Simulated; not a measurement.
# Zn3Sn3, PBE: a self-consistent calculation at fixed positions

Program: an electronic-structure code (development build), plane waves with its own PAW datasets. The cell is a known structure type with other elements put in, then strained and with its atoms displaced. It was generated, and needn't be a real material.

## Input

Lengths are in Å, energies in eV and positions fractional. Keys for the starting density, mixing and convergence are left out.

```yaml
crystal:
  lattice:
    - [5.45737, 0.001642, -0.01064]
    - [-2.727263, 4.719161, 0.003758]
    - [-0.009001, -0.001525, 4.620696]
  atoms:
    - { symbol: Zn, position: [0.464792, 0.984999, 0.008273] }
    - { symbol: Zn, position: [0.500131, 0.534728, 0.004947] }
    - { symbol: Zn, position: [0.014716, 0.490727, 0.996017] }
    - { symbol: Sn, position: [0.328365, 0.659036, 0.496621] }
    - { symbol: Sn, position: [0.673604, 0.346135, 0.549753] }
    - { symbol: Sn, position: [0.967812, 0.006657, 0.003333] }
kpoints:
  mp_grid: { grid: [4, 4, 4], shift: [0.5, 0.0, 0.0] }
magnetization:
  spin_polarized: false
scf:
  occupations: { method: fermi_dirac }
  lower_state_search: "off"
hamiltonian:
  pseudopotentials: { kind: paw }
  xc: pbe
basis:
  ecutwfc: 420
```

## Result

- Free energy: -28027.4370 eV per cell, -4671.2395 eV per atom (its zero depends on the PAW datasets)
- Energy extrapolated to zero smearing: -28027.3929 eV per cell
- Valence electrons: 78
- k-points at the start of the run: 32
- Spin: not polarised

Electrons near each atom are the smooth valence density's integral over a sphere (radii in Å: Zn 1.40, Sn 1.40). The spheres may overlap, only waves up to 11 Å⁻¹ are summed, and the values aren't ionic charges.

| Atom | Electrons |
|---|---|
| Zn 1 | 11.50 |
| Zn 2 | 11.57 |
| Zn 3 | 11.60 |
| Sn 4 | 12.40 |
| Sn 5 | 12.31 |
| Sn 6 | 12.37 |

Long-wave Fourier components of the smooth valence density, as its integral over the cell times exp(-iG·r), in electrons:

| h k l | d, Å | Re | Im |
|---|---|---|---|
| 1 0 0 | 4.726 | -9.46 | -0.91 |
| 1 -1 0 | 4.723 | -10.0 | 4.96 |
| 0 1 0 | 4.720 | -11.1 | 2.31 |
| 0 0 1 | 4.621 | 20.0 | 2.28 |
| 1 0 -1 | 3.310 | 10.6 | -0.26 |
| 1 -1 -1 | 3.308 | 5.28 | 5.38 |
| 0 1 -1 | 3.303 | 7.13 | 3.41 |
| 0 1 1 | 3.301 | 12.1 | -0.67 |
| 1 -1 1 | 3.298 | 10.4 | 2.59 |
| 1 0 1 | 3.298 | 5.36 | -1.06 |
| 2 -1 0 | 2.729 | 13.6 | 6.20 |
| 1 1 0 | 2.727 | 14.4 | -3.10 |
| 1 -2 0 | 2.725 | 14.6 | -2.82 |
| 2 0 0 | 2.363 | 19.5 | 4.34 |

This state isn't known to be the ground state.
